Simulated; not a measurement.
# YbBr6CeRb2, r2SCAN: a self-consistent calculation at fixed positions

Program: an electronic-structure code (development build), plane waves with its own PAW datasets. The cell is a known structure type with other elements put in, at an estimated volume. It was generated, and needn't be a real material.

## Input

Lengths are in Å, energies in eV and positions fractional. Keys for the starting density, mixing and convergence are left out.

```yaml
crystal:
  lattice:
    - [0.0, 7.83078898, 0.0]
    - [7.83078898, 0.0, 0.0]
    - [3.91539399, 3.91539399, -5.61042134]
  atoms:
    - { symbol: Yb, position: [0.0, 0.0, 0.0] }
    - { symbol: Br, position: [0.2501, 0.2501, 0.4998] }
    - { symbol: Br, position: [0.7499, 0.7499, 0.5002] }
    - { symbol: Ce, position: [0.5, 0.5, 0.0] }
    - { symbol: Br, position: [0.2507, 0.2507, 0.0] }
    - { symbol: Br, position: [0.2507, 0.7493, 0.0] }
    - { symbol: Br, position: [0.7493, 0.7493, 0.0] }
    - { symbol: Br, position: [0.7493, 0.2507, 0.0] }
    - { symbol: Rb, position: [0.75, 0.25, 0.5] }
    - { symbol: Rb, position: [0.25, 0.75, 0.5] }
kpoints:
  mp_grid: { grid: [3, 3, 3], shift: [0.0, 0.0, 0.5] }
magnetization:
  spin_polarized: false
scf:
  occupations: { method: fermi_dirac }
  lower_state_search: standard
hamiltonian:
  pseudopotentials: { kind: paw }
  xc: r2scan
basis:
  ecutwfc: 500
```

## Result

- Free energy: -43727.2229 eV per cell, -4372.7223 eV per atom (its zero depends on the PAW datasets)
- Energy extrapolated to zero smearing: -43727.0061 eV per cell
- Valence electrons: 96
- k-points at the start of the run: 6
- Spin: not polarised

Electrons near each atom are the smooth valence density's integral over a sphere (radii in Å: Yb 1.40, Br 1.40, Ce 1.40, Rb 1.40). The spheres may overlap, only waves up to 11 Å⁻¹ are summed, and the values aren't ionic charges.

| Atom | Electrons |
|---|---|
| Yb 1 | 22.18 |
| Br 2 | 6.19 |
| Br 3 | 6.19 |
| Ce 4 | 9.52 |
| Br 5 | 6.21 |
| Br 6 | 6.21 |
| Br 7 | 6.21 |
| Br 8 | 6.21 |
| Rb 9 | 7.43 |
| Rb 10 | 7.43 |

Long-wave Fourier components of the smooth valence density, as its integral over the cell times exp(-iG·r), in electrons:

| h k l | d, Å | Re | Im |
|---|---|---|---|
| 0 1 1 | 6.422 | 12.1 | 0.00 |
| 1 0 1 | 6.422 | 12.1 | 0.00 |
| 0 1 0 | 6.422 | 12.1 | 0.00 |
| 1 0 0 | 6.422 | 12.1 | 0.00 |
| 0 0 1 | 5.610 | 27.2 | 0.00 |
| 1 -1 0 | 5.537 | 27.1 | 0.00 |
| 1 1 1 | 5.537 | 27.1 | 0.00 |
| 1 1 2 | 3.941 | 27.9 | 0.00 |
| 1 1 0 | 3.941 | 27.9 | 0.00 |
| 1 -1 1 | 3.941 | 27.9 | 0.00 |
| 1 -1 -1 | 3.941 | 27.9 | 0.00 |
| 0 2 1 | 3.915 | 27.8 | 0.00 |
| 2 0 1 | 3.915 | 27.8 | 0.00 |
| 0 1 2 | 3.375 | 12.0 | 0.00 |

This state isn't known to be the ground state.
